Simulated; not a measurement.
# O8Ba2La2Ti2, r2SCAN: a self-consistent calculation at fixed positions

Program: an electronic-structure code (development build), plane waves with its own PAW datasets. The cell is a known structure type with other elements put in, then strained and with its atoms displaced. It was generated, and needn't be a real material.

## Input

Lengths are in Å, energies in eV and positions fractional. Keys for the starting density, mixing and convergence are left out.

```yaml
crystal:
  lattice:
    - [4.047831, 0.062822, 0.028427]
    - [0.062822, 3.984588, 0.045337]
    - [0.100709, 0.160618, 14.701865]
  atoms:
    - { symbol: O, position: [0.990494, 0.014113, 0.241352] }
    - { symbol: O, position: [0.527392, 0.502944, 0.243863] }
    - { symbol: O, position: [0.480742, 0.509413, 0.76084] }
    - { symbol: O, position: [0.008694, 0.999276, 0.757956] }
    - { symbol: Ba, position: [0.00127, 0.505352, 0.58175] }
    - { symbol: Ba, position: [0.510202, 0.018891, 0.418278] }
    - { symbol: La, position: [0.015672, 0.526792, 0.889914] }
    - { symbol: La, position: [0.48685, 0.997724, 0.108797] }
    - { symbol: Ti, position: [0.016759, 0.503626, 0.274761] }
    - { symbol: Ti, position: [0.518481, 0.989416, 0.721765] }
    - { symbol: O, position: [0.988274, 0.5044, 0.077426] }
    - { symbol: O, position: [0.506533, 0.983779, 0.920409] }
    - { symbol: O, position: [0.023911, 0.49708, 0.403384] }
    - { symbol: O, position: [0.471611, 0.990345, 0.592511] }
kpoints:
  mp_grid: { grid: [5, 5, 2], shift: [0.5, 0.5, 0.5] }
magnetization:
  spin_polarized: false
scf:
  occupations: { method: fermi_dirac }
  lower_state_search: "off"
hamiltonian:
  pseudopotentials: { kind: paw }
  xc: r2scan
basis:
  ecutwfc: 500
```

## Result

- Free energy: -34037.7214 eV per cell, -2431.2658 eV per atom (its zero depends on the PAW datasets)
- Energy extrapolated to zero smearing: -34037.6186 eV per cell
- Valence electrons: 114
- k-points at the start of the run: 25
- Spin: not polarised

Electrons near each atom are the smooth valence density's integral over a sphere (radii in Å: O 0.95, Ba 1.40, La 1.40, Ti 1.40). The spheres may overlap, only waves up to 11 Å⁻¹ are summed, and the values aren't ionic charges.

| Atom | Electrons |
|---|---|
| O 1 | 5.67 |
| O 2 | 5.66 |
| O 3 | 5.67 |
| O 4 | 5.66 |
| Ba 5 | 7.44 |
| Ba 6 | 7.44 |
| La 7 | 7.97 |
| La 8 | 7.96 |
| Ti 9 | 11.35 |
| Ti 10 | 11.28 |
| O 11 | 5.53 |
| O 12 | 5.54 |
| O 13 | 5.70 |
| O 14 | 5.70 |

Long-wave Fourier components of the smooth valence density, as its integral over the cell times exp(-iG·r), in electrons:

| h k l | d, Å | Re | Im |
|---|---|---|---|
| 0 0 1 | 14.698 | -2.33 | -0.04 |
| 0 0 2 | 7.349 | -20.9 | 0.09 |
| 0 0 3 | 4.899 | 1.87 | 0.41 |
| 1 0 0 | 4.046 | 0.11 | -1.50 |
| 0 1 0 | 3.982 | 0.00 | 2.28 |
| 1 0 1 | 3.914 | 0.86 | -14.3 |
| 1 0 -1 | 3.888 | -0.43 | 16.1 |
| 0 1 1 | 3.865 | -2.62 | 16.8 |
| 0 1 -1 | 3.823 | 2.19 | -13.9 |
| 0 0 4 | 3.675 | 7.32 | -0.58 |
| 1 0 2 | 3.565 | 0.19 | 7.23 |
| 0 1 2 | 3.534 | 0.23 | -8.93 |
| 1 0 -2 | 3.525 | -1.03 | -8.55 |
| 0 1 -2 | 3.470 | 0.39 | 8.40 |

This state isn't known to be the ground state.
